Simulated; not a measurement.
# Ni2F6, PBE +U with spin-orbit coupling: a self-consistent calculation at fixed positions

Program: an electronic-structure code (development build), plane waves with its own PAW datasets. The cell is a known structure type with other elements put in, at an estimated volume. It was generated, and needn't be a real material.

## Input

Lengths are in Å, energies in eV and positions fractional. Keys for the starting density, mixing and convergence are left out.

```yaml
crystal:
  lattice:
    - [0.0, -2.740569, 4.024587]
    - [2.23585, -1.584822, -4.024587]
    - [3.065941, 1.584822, 4.024587]
  atoms:
    - { symbol: Ni, position: [0.0, 0.0, 0.0], spin: 2, spin_axis: [0.57828, 0.29892, 0.7591] }
    - { symbol: Ni, position: [0.5, 0.5, 0.5], spin: -2, spin_axis: [0.57828, 0.29892, 0.7591] }
    - { symbol: F, position: [0.4, 0.9, 0.75] }
    - { symbol: F, position: [0.1, 0.25, 0.75] }
    - { symbol: F, position: [0.75, 0.6, 0.75] }
    - { symbol: F, position: [0.6, 0.1, 0.25] }
    - { symbol: F, position: [0.9, 0.75, 0.25] }
    - { symbol: F, position: [0.25, 0.4, 0.25] }
kpoints:
  mp_grid: { grid: [5, 5, 4], shift: [0.5, 0.5, 0.5] }
magnetization:
  noncollinear: true
  spin_orbit: true
scf:
  occupations: { method: fermi_dirac }
hamiltonian:
  pseudopotentials: { kind: paw_fr }
  xc: pbe
  hubbard:
    projectors: all-electron-ortho-atomic
    sites: [{ species: Ni, l: d, u_eff: 3.79 }]
basis:
  ecutwfc: 420
```

## Result

- Free energy: -16523.1506 eV per cell, -2065.3938 eV per atom (its zero depends on the PAW datasets)
- Energy extrapolated to zero smearing: -16523.1027 eV per cell
- Valence electrons: 78
- k-points at the start of the run: 30
- Spin: spinor wavefunctions
- Total spin moment of the cell: about (-0.9, 1.8, 0.0) μB

Electrons near each atom are the smooth valence density's integral over a sphere (radii in Å: Ni 1.38, F 0.96). The spheres may overlap, only waves up to 11 Å⁻¹ are summed, and the values aren't ionic charges. The spin moments are the program's own, under a smooth weight round each atom that overlaps its neighbours', so an atom can show some of a neighbour's spin and they needn't add up to the total.

| Atom | Electrons | Spin moment (x, y, z), μB |
|---|---|---|
| Ni 1 | 17.93 | -0.55, 1.02, 0.05 |
| Ni 2 | 17.93 | -0.52, 1.04, -0.05 |
| F 3 | 6.64 | -0.01, 0.03, 0.00 |
| F 4 | 6.64 | -0.01, 0.03, 0.00 |
| F 5 | 6.64 | -0.01, 0.02, 0.00 |
| F 6 | 6.64 | -0.01, 0.03, 0.00 |
| F 7 | 6.64 | -0.01, 0.03, 0.00 |
| F 8 | 6.64 | -0.01, 0.02, 0.00 |

Eigenvalues of the Hubbard occupation matrices (spin and orbital together):

- Ni 1 3d: 0.21 0.21 0.82 0.82 1.00 1.00 1.00 1.00 1.00 1.00
- Ni 2 3d: 0.21 0.21 0.82 0.82 1.00 1.00 1.00 1.00 1.00 1.00

Long-wave Fourier components of the smooth valence density, as its integral over the cell times exp(-iG·r), in electrons:

| h k l | d, Å | Re | Im |
|---|---|---|---|
| 1 -1 0 | 3.575 | 30.5 | 0.00 |
| 0 1 -1 | 3.575 | 30.5 | 0.00 |
| 1 0 1 | 3.575 | 30.5 | 0.00 |
| 1 0 -1 | 2.633 | 23.1 | 0.00 |
| 0 1 1 | 2.633 | 23.1 | 0.00 |
| 1 -1 2 | 2.633 | 23.1 | 0.00 |
| 1 1 0 | 2.434 | 9.84 | 0.00 |
| 1 -2 1 | 2.434 | 9.84 | 0.00 |
| 2 -1 1 | 2.434 | 9.84 | 0.00 |
| 0 0 2 | 2.248 | -3.85 | 0.00 |
| 1 1 -1 | 2.141 | -21.8 | 0.00 |
| 1 1 1 | 2.141 | 21.8 | 0.00 |
| 1 -2 0 | 2.141 | -21.8 | 0.00 |
| 2 -1 0 | 2.141 | 21.8 | 0.00 |

This state isn't known to be the ground state.
